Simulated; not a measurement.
# Pd3Sn, PBEsol: a self-consistent calculation at fixed positions

Program: an electronic-structure code (development build), plane waves with its own PAW datasets. The cell is a crystal's, with a point defect. It was generated, and needn't be a real material.

## Input

Lengths are in Å, energies in eV and positions fractional. Keys for the starting density, mixing and convergence are left out.

```yaml
crystal:
  lattice:
    - [4.044404, -0.035592, 0.060993]
    - [-0.035592, 4.199096, 0.02192]
    - [0.060993, 0.02192, 4.106335]
  atoms:
    - { symbol: Pd, position: [0.005557, 0.548465, 0.436508], spin: 1, spin_axis: [-0.95713, 0.27368, 0.09487] }
    - { symbol: Pd, position: [0.53661, 0.023864, 0.465744], spin: 1, spin_axis: [-0.255, 0.65431, 0.71193] }
    - { symbol: Pd, position: [0.499447, 0.588577, 0.045425], spin: 1, spin_axis: [-0.71023, 0.70388, 0.01105] }
    - { symbol: Sn, position: [0.025097, 0.956449, 0.097974] }
kpoints:
  mp_grid: { grid: [5, 4, 5], shift: [0.5, 0.5, 0.0] }
magnetization:
  noncollinear: true
  spin_orbit: false
scf:
  occupations: { method: fermi_dirac, width: 0.0239 }
hamiltonian:
  pseudopotentials: { kind: paw }
  xc: pbesol
basis:
  ecutwfc: 420
```

## Result

- Free energy: -26668.8979 eV per cell, -6667.2245 eV per atom (its zero depends on the PAW datasets)
- Energy extrapolated to zero smearing: -26668.8968 eV per cell
- Valence electrons: 68
- k-points at the start of the run: 100
- Spin: spinor wavefunctions, with every site's spin moment under 0.01 μB

Electrons near each atom are the smooth valence density's integral over a sphere (radii in Å: Pd 1.40, Sn 1.40). The spheres may overlap, only waves up to 11 Å⁻¹ are summed, and the values aren't ionic charges.

| Atom | Electrons |
|---|---|
| Pd 1 | 17.63 |
| Pd 2 | 17.43 |
| Pd 3 | 17.50 |
| Sn 4 | 12.81 |

Long-wave Fourier components of the smooth valence density, as its integral over the cell times exp(-iG·r), in electrons:

| h k l | d, Å | Re | Im |
|---|---|---|---|
| 0 1 0 | 4.198 | -1.77 | 12.5 |
| 0 0 1 | 4.105 | -5.00 | -18.4 |
| 1 0 0 | 4.043 | -3.78 | 1.09 |
| 0 1 1 | 2.951 | -0.09 | 6.20 |
| 1 -1 0 | 2.938 | -5.53 | 0.63 |
| 1 0 1 | 2.925 | -4.51 | -6.64 |
| 0 1 -1 | 2.919 | -7.96 | 5.90 |
| 1 1 0 | 2.887 | -3.73 | 2.96 |
| 1 0 -1 | 2.838 | -3.79 | 0.14 |
| 1 -1 1 | 2.405 | 29.0 | 4.10 |
| 1 1 1 | 2.394 | 30.5 | -11.1 |
| 1 -1 -1 | 2.373 | 30.5 | 4.20 |
| 1 1 -1 | 2.330 | 27.6 | -9.47 |
| 0 2 0 | 2.099 | 22.3 | -11.1 |

This state isn't known to be the ground state.
